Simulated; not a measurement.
# Rh4Be2, PBEsol: a self-consistent calculation at fixed positions

Program: an electronic-structure code (development build), plane waves with its own PAW datasets. The cell is a known structure type with other elements put in, at an estimated volume. It was generated, and needn't be a real material.

## Input

Lengths are in Å, energies in eV and positions fractional. Keys for the starting density, mixing and convergence are left out.

```yaml
crystal:
  lattice:
    - [0.0, 3.225907, 3.225907]
    - [3.225907, 0.0, 3.225907]
    - [3.225907, 3.225907, 0.0]
  atoms:
    - { symbol: Rh, position: [0.625, 0.625, 0.625] }
    - { symbol: Rh, position: [0.125, 0.625, 0.625] }
    - { symbol: Rh, position: [0.625, 0.625, 0.125] }
    - { symbol: Rh, position: [0.625, 0.125, 0.625] }
    - { symbol: Be, position: [0.0, 0.0, 0.0] }
    - { symbol: Be, position: [0.25, 0.25, 0.25] }
kpoints:
  mp_grid: { grid: [5, 5, 5], shift: [0.0, 0.0, 0.0] }
magnetization:
  spin_polarized: false
scf:
  occupations: { method: methfessel_paxton, width: 0.0699 }
  lower_state_search: "off"
hamiltonian:
  pseudopotentials: { kind: paw }
  xc: pbesol
basis:
  ecutwfc: 420
```

## Result

- Free energy: -25529.1474 eV per cell, -4254.8579 eV per atom (its zero depends on the PAW datasets)
- Energy extrapolated to zero smearing: -25529.1465 eV per cell
- Valence electrons: 72
- k-points at the start of the run: 10
- Spin: not polarised

Electrons near each atom are the smooth valence density's integral over a sphere (radii in Å: Rh 1.40, Be 1.31). The spheres may overlap, only waves up to 11 Å⁻¹ are summed, and the values aren't ionic charges.

| Atom | Electrons |
|---|---|
| Rh 1 | 17.63 |
| Rh 2 | 17.63 |
| Rh 3 | 17.63 |
| Rh 4 | 17.63 |
| Be 5 | 1.81 |
| Be 6 | 1.81 |

Long-wave Fourier components of the smooth valence density, as its integral over the cell times exp(-iG·r), in electrons:

| h k l | d, Å | Re | Im |
|---|---|---|---|
| 0 0 1 | 3.725 | -16.7 | 16.7 |
| 0 1 0 | 3.725 | -16.7 | 16.7 |
| 1 0 0 | 3.725 | -16.7 | 16.7 |
| 1 1 1 | 3.725 | -16.7 | -16.7 |
| 0 1 -1 | 2.281 | 0.16 | 0.00 |
| 1 0 -1 | 2.281 | 0.16 | 0.00 |
| 1 1 2 | 2.281 | 0.16 | 0.00 |
| 1 2 1 | 2.281 | 0.16 | 0.00 |
| 1 -1 0 | 2.281 | 0.16 | 0.00 |
| 2 1 1 | 2.281 | 0.16 | 0.00 |
| 0 1 2 | 1.945 | 9.01 | 9.01 |
| 0 2 1 | 1.945 | 9.01 | 9.01 |
| 1 0 2 | 1.945 | 9.01 | 9.01 |
| 1 1 -1 | 1.945 | 9.01 | -9.01 |

This state isn't known to be the ground state.
